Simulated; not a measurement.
# NaS6, a composed functional: a self-consistent calculation at fixed positions

Program: an electronic-structure code (development build), plane waves with its own PAW datasets. The system is an isolated atom, molecule or cluster in a periodic box.

## Input

Lengths are in Å, energies in eV and positions fractional. Keys for the starting density, mixing and convergence are left out.

```yaml
crystal:
  lattice:
    - [11.959308, 0.0, 0.0]
    - [0.0, 11.959308, 0.0]
    - [0.0, 0.0, 11.959308]
  atoms:
    - { symbol: Na, position: [0.5, 0.5, 0.5] }
    - { symbol: S, position: [0.696216067, 0.5, 0.5] }
    - { symbol: S, position: [0.5, 0.696216067, 0.5] }
    - { symbol: S, position: [0.303783933, 0.5, 0.5] }
    - { symbol: S, position: [0.5, 0.303783933, 0.5] }
    - { symbol: S, position: [0.5, 0.5, 0.696216067] }
    - { symbol: S, position: [0.5, 0.5, 0.303783933] }
kpoints:
  mp_grid: { grid: [1, 1, 1], shift: [0.0, 0.0, 0.0] }
magnetization:
  spin_polarized: false
scf:
  occupations: { method: fermi_dirac }
  lower_state_search: "off"
hamiltonian:
  pseudopotentials: { kind: paw }
  xc: { exchange: r2scan, correlation: pbe }
basis:
  ecutwfc: 500
```

## Result

- Free energy: -6906.5471 eV per cell, -986.6496 eV per atom (its zero depends on the PAW datasets)
- Energy extrapolated to zero smearing: -6906.2231 eV per cell
- Valence electrons: 45
- k-points at the start of the run: 1
- Spin: not polarised

Electrons near each atom are the smooth valence density's integral over a sphere (radii in Å: Na 1.40, S 1.32). The spheres may overlap, only waves up to 11 Å⁻¹ are summed, and the values aren't ionic charges.

| Atom | Electrons |
|---|---|
| Na 1 | 9.25 |
| S 2 | 4.79 |
| S 3 | 4.79 |
| S 4 | 4.79 |
| S 5 | 4.79 |
| S 6 | 4.79 |
| S 7 | 4.79 |

Long-wave Fourier components of the smooth valence density, as its integral over the cell times exp(-iG·r), in electrons:

| h k l | d, Å | Re | Im |
|---|---|---|---|
| 0 0 1 | 11.959 | -35.2 | 0.00 |
| 0 1 0 | 11.959 | -35.2 | 0.00 |
| 1 0 0 | 11.959 | -35.2 | 0.00 |
| 0 1 1 | 8.457 | 26.4 | 0.00 |
| 0 1 -1 | 8.457 | 26.4 | 0.00 |
| 1 0 1 | 8.457 | 26.4 | 0.00 |
| 1 0 -1 | 8.457 | 26.4 | 0.00 |
| 1 1 0 | 8.457 | 26.4 | 0.00 |
| 1 -1 0 | 8.457 | 26.4 | 0.00 |
| 1 1 1 | 6.905 | -18.5 | 0.00 |
| 1 1 -1 | 6.905 | -18.5 | 0.00 |
| 1 -1 1 | 6.905 | -18.5 | 0.00 |
| 1 -1 -1 | 6.905 | -18.5 | 0.00 |
| 0 0 2 | 5.980 | 19.9 | 0.00 |

This state isn't known to be the ground state.
